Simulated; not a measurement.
# Au3Pb, PBE: a self-consistent calculation at fixed positions

Program: an electronic-structure code (development build), plane waves with its own PAW datasets. The cell is a known structure type with other elements put in, then strained and with its atoms displaced. It was generated, and needn't be a real material.

## Input

Lengths are in Å, energies in eV and positions fractional. Keys for the starting density, mixing and convergence are left out.

```yaml
crystal:
  lattice:
    - [4.080457, -0.055872, 0.216721]
    - [-0.055872, 4.327023, 0.236706]
    - [0.216721, 0.236706, 4.335725]
  atoms:
    - { symbol: Au, position: [0.003634, 0.499556, 0.472045] }
    - { symbol: Au, position: [0.526464, 0.047614, 0.478737] }
    - { symbol: Au, position: [0.4912, 0.510737, 0.03719] }
    - { symbol: Pb, position: [0.007249, 0.944468, 0.990428] }
kpoints:
  mp_grid: { grid: [5, 4, 4], shift: [0.5, 0.0, 0.0] }
magnetization:
  spin_polarized: false
scf:
  occupations: { method: cold, width: 0.166 }
  lower_state_search: "off"
hamiltonian:
  pseudopotentials: { kind: paw }
  xc: pbe
basis:
  ecutwfc: 420
```

## Result

- Free energy: -51353.1663 eV per cell, -12838.2916 eV per atom (its zero depends on the PAW datasets)
- Energy extrapolated to zero smearing: -51353.1671 eV per cell
- Valence electrons: 71
- k-points at the start of the run: 42
- Spin: not polarised

Electrons near each atom are the smooth valence density's integral over a sphere (radii in Å: Au 1.40, Pb 1.40). The spheres may overlap, only waves up to 11 Å⁻¹ are summed, and the values aren't ionic charges.

| Atom | Electrons |
|---|---|
| Au 1 | 17.94 |
| Au 2 | 17.91 |
| Au 3 | 17.98 |
| Pb 4 | 12.19 |

Long-wave Fourier components of the smooth valence density, as its integral over the cell times exp(-iG·r), in electrons:

| h k l | d, Å | Re | Im |
|---|---|---|---|
| 0 1 0 | 4.306 | -6.09 | 0.00 |
| 0 0 1 | 4.298 | -4.93 | -7.41 |
| 1 0 0 | 4.063 | -4.60 | 0.82 |
| 0 1 1 | 3.227 | -4.52 | 11.1 |
| 1 0 1 | 3.121 | -4.00 | 0.01 |
| 1 -1 0 | 3.008 | -4.80 | -2.66 |
| 1 1 0 | 2.905 | -3.27 | 7.35 |
| 0 1 -1 | 2.886 | -3.42 | 2.95 |
| 1 0 -1 | 2.809 | -3.94 | -4.95 |
| 1 1 1 | 2.594 | 35.3 | -1.95 |
| 1 -1 1 | 2.465 | 33.7 | 0.99 |
| 1 -1 -1 | 2.464 | 33.1 | -1.18 |
| 1 1 -1 | 2.255 | 28.6 | -3.37 |
| 0 2 0 | 2.153 | 26.1 | -2.45 |

This state isn't known to be the ground state.
